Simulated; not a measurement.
# CrF6Ni, RPBE: a self-consistent calculation at fixed positions

Program: an electronic-structure code (development build), plane waves with its own PAW datasets. The cell is a known structure type with other elements put in, then strained and with its atoms displaced. It was generated, and needn't be a real material.

## Input

Lengths are in Å, energies in eV and positions fractional. Keys for the starting density, mixing and convergence are left out.

```yaml
crystal:
  lattice:
    - [4.889774, 0.012083, 0.006994]
    - [-2.434422, 4.298052, 0.014712]
    - [-0.000957, -2.851299, 4.224239]
  atoms:
    - { symbol: Cr, position: [0.001199, 0.014791, 0.993562], spin: 3, spin_axis: [-0.00019, -0.55946, 0.82885] }
    - { symbol: F, position: [0.228084, 0.856539, 0.717727] }
    - { symbol: F, position: [0.856322, 0.115719, 0.769727] }
    - { symbol: F, position: [0.647277, 0.53209, 0.782934] }
    - { symbol: F, position: [0.726953, 0.080938, 0.231688] }
    - { symbol: F, position: [0.129466, 0.867493, 0.247021] }
    - { symbol: F, position: [0.375767, 0.490435, 0.235198] }
    - { symbol: Ni, position: [0.507266, 0.990825, 0.509832], spin: -2, spin_axis: [-0.00019, -0.55946, 0.82885] }
kpoints:
  mp_grid: { grid: [5, 5, 4], shift: [0.0, 0.0, 0.0] }
magnetization:
  noncollinear: true
  spin_orbit: false
scf:
  occupations: { method: fermi_dirac, width: 0.1328 }
hamiltonian:
  pseudopotentials: { kind: paw }
  xc: rpbe
basis:
  ecutwfc: 420
```

## Result

- Free energy: -14089.4251 eV per cell, -1761.1781 eV per atom (its zero depends on the PAW datasets)
- Energy extrapolated to zero smearing: -14089.3000 eV per cell
- Valence electrons: 74
- k-points at the start of the run: 51
- Spin: spinor wavefunctions
- Total spin moment of the cell: about (0.0, 0.0, 0.0) μB

Electrons near each atom are the smooth valence density's integral over a sphere (radii in Å: Cr 1.40, F 0.96, Ni 1.38). The spheres may overlap, only waves up to 11 Å⁻¹ are summed, and the values aren't ionic charges. The spin moments are the program's own, under a smooth weight round each atom that overlaps its neighbours', so an atom can show some of a neighbour's spin and they needn't add up to the total.

| Atom | Electrons | Spin moment (x, y, z), μB |
|---|---|---|
| Cr 1 | 15.08 | 0.00, -1.07, 1.59 |
| F 2 | 6.79 | 0.00, 0.04, -0.05 |
| F 3 | 6.85 | 0.00, -0.03, 0.05 |
| F 4 | 6.75 | 0.00, -0.04, 0.06 |
| F 5 | 6.77 | 0.00, -0.01, 0.01 |
| F 6 | 6.73 | 0.00, 0.04, -0.06 |
| F 7 | 6.77 | 0.00, -0.01, 0.01 |
| Ni 8 | 18.62 | 0.00, 0.99, -1.46 |

Long-wave Fourier components of the smooth valence density, as the integral over the cell of the density times exp(-iG·r), in electrons:

| h k l | d, Å | Re | Im |
|---|---|---|---|
| 0 0 1 | 4.236 | -2.01 | 1.07 |
| 0 1 -1 | 4.066 | -4.87 | -3.68 |
| 1 0 0 | 4.048 | -4.32 | 1.51 |
| 1 -1 0 | 4.027 | -3.79 | 2.80 |
| 0 1 0 | 3.578 | 29.8 | 2.97 |
| 1 0 -1 | 3.528 | 29.4 | 0.80 |
| 1 -1 1 | 3.526 | 30.4 | 0.08 |
| 1 0 1 | 2.555 | 14.6 | 3.00 |
| 0 1 -2 | 2.546 | 14.0 | 0.93 |
| 1 -1 -1 | 2.545 | 17.8 | 1.54 |
| 1 1 -1 | 2.480 | 6.75 | -0.74 |
| 1 -2 1 | 2.469 | 8.16 | -0.40 |
| 2 -1 0 | 2.445 | 4.97 | -2.08 |
| 0 1 1 | 2.197 | -5.46 | -2.06 |

This state isn't known to be the ground state.
